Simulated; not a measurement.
# B3N6LiSr4, PBE: a self-consistent calculation at fixed positions

Program: an electronic-structure code (development build), plane waves with its own PAW datasets. The cell is a slab in vacuum. It was generated, and needn't be a real material.

## Input

Lengths are in Å, energies in eV and positions fractional. Keys for the starting density, mixing and convergence are left out.

```yaml
crystal:
  lattice:
    - [6.620706, 0.0, 0.0]
    - [-2.086489, -6.314065, 0.0]
    - [0.0, 0.0, 21.12413726]
  atoms:
    - { symbol: B, position: [0.043311, 0.964775, 0.39700912] }
    - { symbol: B, position: [0.542038, 0.447649, 0.39917143] }
    - { symbol: B, position: [0.815301, 0.227593, 0.52681925] }
    - { symbol: "N", position: [0.460264, 0.552691, 0.60647947] }
    - { symbol: "N", position: [0.119272, 0.874007, 0.60435276] }
    - { symbol: "N", position: [0.140047, 0.873317, 0.44102293] }
    - { symbol: "N", position: [0.432924, 0.524633, 0.44320993] }
    - { symbol: "N", position: [0.592598, 0.022537, 0.52508548] }
    - { symbol: "N", position: [0.003954, 0.390311, 0.52541088] }
    - { symbol: Li, position: [0.292044, 0.709012, 0.52487702] }
    - { symbol: Sr, position: [0.039128, 0.461957, 0.39567412] }
    - { symbol: Sr, position: [0.298796, 0.196373, 0.52452112] }
    - { symbol: Sr, position: [0.562647, 0.956242, 0.39352053] }
    - { symbol: Sr, position: [0.801699, 0.721953, 0.51925954] }
kpoints:
  mp_grid: { grid: [3, 3, 1], shift: [0.0, 0.0, 0.0] }
magnetization:
  spin_polarized: false
scf:
  occupations: { method: fermi_dirac }
hamiltonian:
  pseudopotentials: { kind: paw }
  xc: pbe
basis:
  ecutwfc: 420
efield:
  axis: 3
  dipole_correction: true
```

## Result

- Free energy: -17148.7113 eV per cell, -1224.9079 eV per atom (its zero depends on the PAW datasets)
- Energy extrapolated to zero smearing: -17148.4208 eV per cell
- Valence electrons: 82
- k-points at the start of the run: 5
- Spin: not polarised

Electrons near each atom are the smooth valence density's integral over a sphere (radii in Å: B 1.15, N 1.02, Li 1.40, Sr 1.40). The spheres may overlap, only waves up to 11 Å⁻¹ are summed, and the values aren't ionic charges.

| Atom | Electrons |
|---|---|
| B 1 | 3.21 |
| B 2 | 3.22 |
| B 3 | 3.43 |
| N 4 | 4.21 |
| N 5 | 4.25 |
| N 6 | 4.96 |
| N 7 | 4.95 |
| N 8 | 4.66 |
| N 9 | 4.93 |
| Li 10 | 2.61 |
| Sr 11 | 7.98 |
| Sr 12 | 8.07 |
| Sr 13 | 7.97 |
| Sr 14 | 8.02 |

Long-wave Fourier components of the smooth valence density, as its integral over the cell times exp(-iG·r), in electrons:

| h k l | d, Å | Re | Im |
|---|---|---|---|
| 0 0 1 | 21.124 | -72.3 | -7.50 |
| 0 0 2 | 10.562 | 48.0 | 10.2 |
| 0 0 3 | 7.041 | -20.3 | -6.63 |
| 0 1 0 | 6.314 | -0.47 | 5.59 |
| 1 0 0 | 6.286 | -0.83 | -6.58 |
| 0 1 1 | 6.050 | -0.49 | -4.40 |
| 0 1 -1 | 6.050 | 1.01 | -4.25 |
| 1 0 1 | 6.025 | 1.85 | 5.18 |
| 1 0 -1 | 6.025 | -0.76 | 5.87 |
| 0 1 2 | 5.420 | 0.76 | 0.85 |
| 0 1 -2 | 5.420 | -0.15 | 1.44 |
| 1 0 2 | 5.402 | -1.18 | -2.42 |
| 1 0 -2 | 5.402 | 1.47 | -3.13 |
| 1 -1 0 | 5.378 | -0.10 | 0.73 |

This state isn't known to be the ground state.
